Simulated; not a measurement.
# AuAgCs2Cl6, a composed functional: a self-consistent calculation at fixed positions

Program: an electronic-structure code (development build), plane waves with its own PAW datasets. The cell is strained, with displaced atoms. It was generated, and needn't be a real material.

## Input

Lengths are in Å, energies in eV and positions fractional. Keys for the starting density, mixing and convergence are left out.

```yaml
crystal:
  lattice:
    - [0.039636, 7.33276, -0.109633]
    - [7.445831, 0.039636, -0.066468]
    - [3.792314, 3.767977, -5.687324]
  atoms:
    - { symbol: Au, position: [0.006539, 0.022088, 0.970275] }
    - { symbol: Ag, position: [0.484069, 0.570927, 0.955523] }
    - { symbol: Cs, position: [0.735956, 0.236634, 0.490383] }
    - { symbol: Cs, position: [0.247554, 0.723363, 0.537631] }
    - { symbol: Cl, position: [0.289749, 0.296772, 0.418072] }
    - { symbol: Cl, position: [0.755941, 0.735374, 0.554018] }
    - { symbol: Cl, position: [0.239841, 0.239596, 0.971509] }
    - { symbol: Cl, position: [0.256565, 0.770769, 0.987632] }
    - { symbol: Cl, position: [0.765947, 0.79999, 0.016594] }
    - { symbol: Cl, position: [0.752944, 0.205584, 0.012607] }
kpoints:
  mp_grid: { grid: [3, 3, 3], shift: [0.0, 0.0, 0.0] }
magnetization:
  spin_polarized: false
scf:
  occupations: { method: gaussian, width: 0.0113 }
  lower_state_search: "off"
hamiltonian:
  pseudopotentials: { kind: paw }
  xc: { exchange: r2scan, correlation: pbe }
basis:
  ecutwfc: 500
```

## Result

- Free energy: -38650.1229 eV per cell, -3865.0123 eV per atom (its zero depends on the PAW datasets)
- Energy extrapolated to zero smearing: -38650.1229 eV per cell
- Valence electrons: 98
- k-points at the start of the run: 14
- Spin: not polarised

Electrons near each atom are the smooth valence density's integral over a sphere (radii in Å: Au 1.40, Ag 1.40, Cs 1.40, Cl 1.28). The spheres may overlap, only waves up to 11 Å⁻¹ are summed, and the values aren't ionic charges.

| Atom | Electrons |
|---|---|
| Au 1 | 17.91 |
| Ag 2 | 18.11 |
| Cs 3 | 6.69 |
| Cs 4 | 6.69 |
| Cl 5 | 6.21 |
| Cl 6 | 6.29 |
| Cl 7 | 6.25 |
| Cl 8 | 6.33 |
| Cl 9 | 6.35 |
| Cl 10 | 6.26 |

Long-wave Fourier components of the smooth valence density, as the integral over the cell of the density times exp(-iG·r), in electrons:

| h k l | d, Å | Re | Im |
|---|---|---|---|
| 0 1 1 | 6.250 | 1.05 | 3.35 |
| 1 0 1 | 6.217 | 2.77 | -3.73 |
| 0 1 0 | 6.149 | 2.96 | 5.03 |
| 1 0 0 | 6.051 | -1.19 | -2.25 |
| 0 0 1 | 5.597 | 31.8 | 8.15 |
| 1 1 1 | 5.250 | 32.4 | -2.24 |
| 1 -1 0 | 5.196 | 29.2 | 12.7 |
| 1 1 2 | 3.895 | 29.8 | 7.28 |
| 1 -1 1 | 3.825 | 23.6 | 15.0 |
| 1 -1 -1 | 3.792 | 27.3 | 5.41 |
| 1 1 0 | 3.767 | 27.0 | -2.02 |
| 0 2 1 | 3.722 | 26.6 | -8.77 |
| 2 0 1 | 3.665 | 25.4 | 6.93 |
| 1 0 2 | 3.365 | 8.58 | -3.67 |

This state isn't known to be the ground state.
